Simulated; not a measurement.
# PbTiO3, r2SCAN0: a self-consistent calculation at fixed positions

Program: an electronic-structure code (development build), plane waves with its own PAW datasets. The cell matches entry 9011191 of the Crystallography Open Database, at 1.003 times its volume per atom.

## Input

Lengths are in Å, energies in eV and positions fractional. Keys for the starting density, mixing and convergence are left out.

```yaml
crystal:
  lattice:
    - [3.90264696, 0.0, 0.0]
    - [0.0, 3.90264696, 0.0]
    - [0.0, 0.0, 4.17089764]
  atoms:
    - { symbol: Pb, position: [0.0, 0.0, 0.0] }
    - { symbol: Ti, position: [0.5, 0.5, 0.541], spin: 1.0 }
    - { symbol: O, position: [0.5, 0.5, 0.1148] }
    - { symbol: O, position: [0.5, 0.0, 0.6208] }
    - { symbol: O, position: [0.0, 0.5, 0.6208] }
kpoints:
  mp_grid: { grid: [3, 3, 3], shift: [0, 0, 0] }
magnetization:
  spin_polarized: true
scf:
  occupations: { method: fermi_dirac }
hamiltonian:
  pseudopotentials: { kind: paw }
  xc: r2scan0
basis:
  ecutwfc: 500
```

## Result

The hybrid ran on the mesh above. Its free energy and density were then corrected to a 5×5×4 mesh, by adding the change that an r2SCAN run showed between the two meshes.

- Free energy: -16130.5535 eV per cell, -3226.1107 eV per atom (its zero depends on the PAW datasets)
- Valence electrons: 44
- k-points at the start of the run: 6
- Spin: collinear, with every site's spin moment under 0.01 μB

Electrons near each atom are the smooth valence density's integral over a sphere (radii in Å: Pb 1.40, Ti 1.40, O 0.95). The spheres may overlap, only waves up to 11 Å⁻¹ are summed, and the values aren't ionic charges.

| Atom | Electrons |
|---|---|
| Pb 1 | 11.80 |
| Ti 2 | 11.87 |
| O 3 | 5.75 |
| O 4 | 5.78 |
| O 5 | 5.78 |

Long-wave Fourier components of the smooth valence density, as its integral over the cell times exp(-iG·r), in electrons:

| h k l | d, Å | Re | Im |
|---|---|---|---|
| 0 0 1 | 4.171 | -2.47 | 5.91 |
| 0 1 0 | 3.903 | -4.28 | 0.00 |
| 1 0 0 | 3.903 | -4.28 | 0.00 |
| 0 1 1 | 2.850 | 10.4 | 1.15 |
| 0 1 -1 | 2.850 | 10.4 | -1.15 |
| 1 0 1 | 2.850 | 10.4 | 1.15 |
| 1 0 -1 | 2.850 | 10.4 | -1.15 |
| 1 1 0 | 2.760 | 9.12 | 0.00 |
| 1 -1 0 | 2.760 | 9.12 | 0.00 |
| 1 1 1 | 2.301 | 8.04 | -6.07 |
| 1 1 -1 | 2.301 | 8.04 | 6.07 |
| 1 -1 1 | 2.301 | 8.04 | -6.07 |
| 1 -1 -1 | 2.301 | 8.04 | 6.07 |
| 0 0 2 | 2.085 | 9.67 | -12.2 |

This state isn't known to be the ground state. A hybrid can settle in a wrong state on a partly filled d or f shell, so these values are doubtful.
